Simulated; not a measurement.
# Zn3Ag3, PBE: a self-consistent calculation at fixed positions

Program: an electronic-structure code (development build), plane waves with its own PAW datasets. The cell is a slab in vacuum. It was generated, and needn't be a real material.

## Input

Lengths are in Å, energies in eV and positions fractional. Keys for the starting density, mixing and convergence are left out.

```yaml
crystal:
  lattice:
    - [3.016514, 0.0, 0.0]
    - [0.01843, -3.094969, 0.0]
    - [0.0, 0.0, 19.651603]
  atoms:
    - { symbol: Zn, position: [0.643853, 0.506287, 0.045737] }
    - { symbol: Zn, position: [0.488162, 0.688141, 0.190528] }
    - { symbol: Zn, position: [0.452968, 0.728193, 0.334494] }
    - { symbol: Ag, position: [0.971655, 0.054297, 0.117383] }
    - { symbol: Ag, position: [0.991263, 0.149741, 0.268766] }
    - { symbol: Ag, position: [0.065945, 0.196106, 0.428019] }
kpoints:
  mp_grid: { grid: [6, 6, 1], shift: [0.0, 0.5, 0.0] }
magnetization:
  spin_polarized: false
scf:
  occupations: { method: fermi_dirac }
  lower_state_search: "off"
hamiltonian:
  pseudopotentials: { kind: paw }
  xc: pbe
basis:
  ecutwfc: 420
```

## Result

- Free energy: -32725.7828 eV per cell, -5454.2971 eV per atom (its zero depends on the PAW datasets)
- Energy extrapolated to zero smearing: -32725.7439 eV per cell
- Valence electrons: 93
- k-points at the start of the run: 18
- Spin: not polarised

Electrons near each atom are the smooth valence density's integral over a sphere (radii in Å: Zn 1.40, Ag 1.40). The spheres may overlap, only waves up to 11 Å⁻¹ are summed, and the values aren't ionic charges.

| Atom | Electrons |
|---|---|
| Zn 1 | 11.43 |
| Zn 2 | 11.68 |
| Zn 3 | 11.59 |
| Ag 4 | 18.52 |
| Ag 5 | 18.47 |
| Ag 6 | 17.97 |

Long-wave Fourier components of the smooth valence density, as its integral over the cell times exp(-iG·r), in electrons:

| h k l | d, Å | Re | Im |
|---|---|---|---|
| 0 0 1 | 19.652 | 4.49 | -64.2 |
| 0 0 2 | 9.826 | -9.09 | -3.58 |
| 0 0 3 | 6.551 | 0.19 | -18.3 |
| 0 0 4 | 4.913 | -5.74 | -2.62 |
| 0 0 5 | 3.930 | -5.46 | -14.2 |
| 0 0 6 | 3.275 | -13.3 | 11.0 |
| 0 1 0 | 3.095 | 11.2 | -10.1 |
| 0 1 1 | 3.057 | -8.13 | -3.28 |
| 0 1 -1 | 3.057 | -0.78 | 18.8 |
| 1 0 0 | 3.017 | 15.0 | 1.38 |
| 1 0 1 | 2.982 | -7.39 | 3.88 |
| 1 0 -1 | 2.982 | -5.70 | 23.0 |
| 0 1 2 | 2.952 | -1.85 | -8.31 |
| 0 1 -2 | 2.952 | -13.2 | -6.31 |

This state isn't known to be the ground state.
